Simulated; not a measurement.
# La2Br4, PBE: a self-consistent calculation at fixed positions

Program: an electronic-structure code (development build), plane waves with its own PAW datasets. The cell matches entry 1540321 of the Crystallography Open Database, at 1.010 times its volume per atom.

## Input

Lengths are in Å, energies in eV and positions fractional. Keys for the starting density, mixing and convergence are left out.

```yaml
crystal:
  lattice:
    - [2.056224, 3.561479, 0.0]
    - [-2.056224, 3.561479, 0.0]
    - [0.0, 0.0, 13.946281]
  atoms:
    - { symbol: La, position: [0.0, 0.0, 0.25] }
    - { symbol: La, position: [0.0, 0.0, 0.75] }
    - { symbol: Br, position: [0.3333, 0.3334, 0.3907] }
    - { symbol: Br, position: [0.6666, 0.6667, 0.8907] }
    - { symbol: Br, position: [0.3333, 0.3334, 0.1093] }
    - { symbol: Br, position: [0.6667, 0.6667, 0.6093] }
kpoints:
  mp_grid: { grid: [5, 5, 2], shift: [0.0, 0.0, 0.0] }
magnetization:
  spin_polarized: false
scf:
  occupations: { method: fermi_dirac }
  lower_state_search: "off"
hamiltonian:
  pseudopotentials: { kind: paw }
  xc: pbe
basis:
  ecutwfc: 420
```

## Result

- Free energy: -23643.4721 eV per cell, -3940.5787 eV per atom (its zero depends on the PAW datasets)
- Energy extrapolated to zero smearing: -23643.3546 eV per cell
- Valence electrons: 50
- k-points at the start of the run: 18
- Spin: not polarised

Electrons near each atom are the smooth valence density's integral over a sphere (radii in Å: La 1.40, Br 1.40). The spheres may overlap, only waves up to 11 Å⁻¹ are summed, and the values aren't ionic charges.

| Atom | Electrons |
|---|---|
| La 1 | 8.18 |
| La 2 | 8.18 |
| Br 3 | 6.09 |
| Br 4 | 6.09 |
| Br 5 | 6.09 |
| Br 6 | 6.09 |

Long-wave Fourier components of the smooth valence density, as its integral over the cell times exp(-iG·r), in electrons:

| h k l | d, Å | Re | Im |
|---|---|---|---|
| 0 0 2 | 6.973 | -12.8 | 0.00 |
| 0 1 0 | 3.562 | 2.70 | 0.00 |
| 1 0 0 | 3.562 | 2.70 | 0.00 |
| 1 1 0 | 3.562 | 2.70 | 0.00 |
| 0 0 4 | 3.487 | -3.33 | 0.00 |
| 0 1 1 | 3.451 | -7.88 | 0.00 |
| 0 1 -1 | 3.451 | 7.88 | 0.00 |
| 1 0 1 | 3.451 | -7.88 | 0.00 |
| 1 0 -1 | 3.451 | 7.88 | 0.00 |
| 1 1 1 | 3.451 | 7.88 | 0.00 |
| 1 1 -1 | 3.451 | -7.88 | 0.00 |
| 0 1 2 | 3.172 | -9.87 | 0.00 |
| 0 1 -2 | 3.172 | -9.87 | 0.00 |
| 1 0 2 | 3.172 | -9.87 | 0.00 |

This state isn't known to be the ground state.
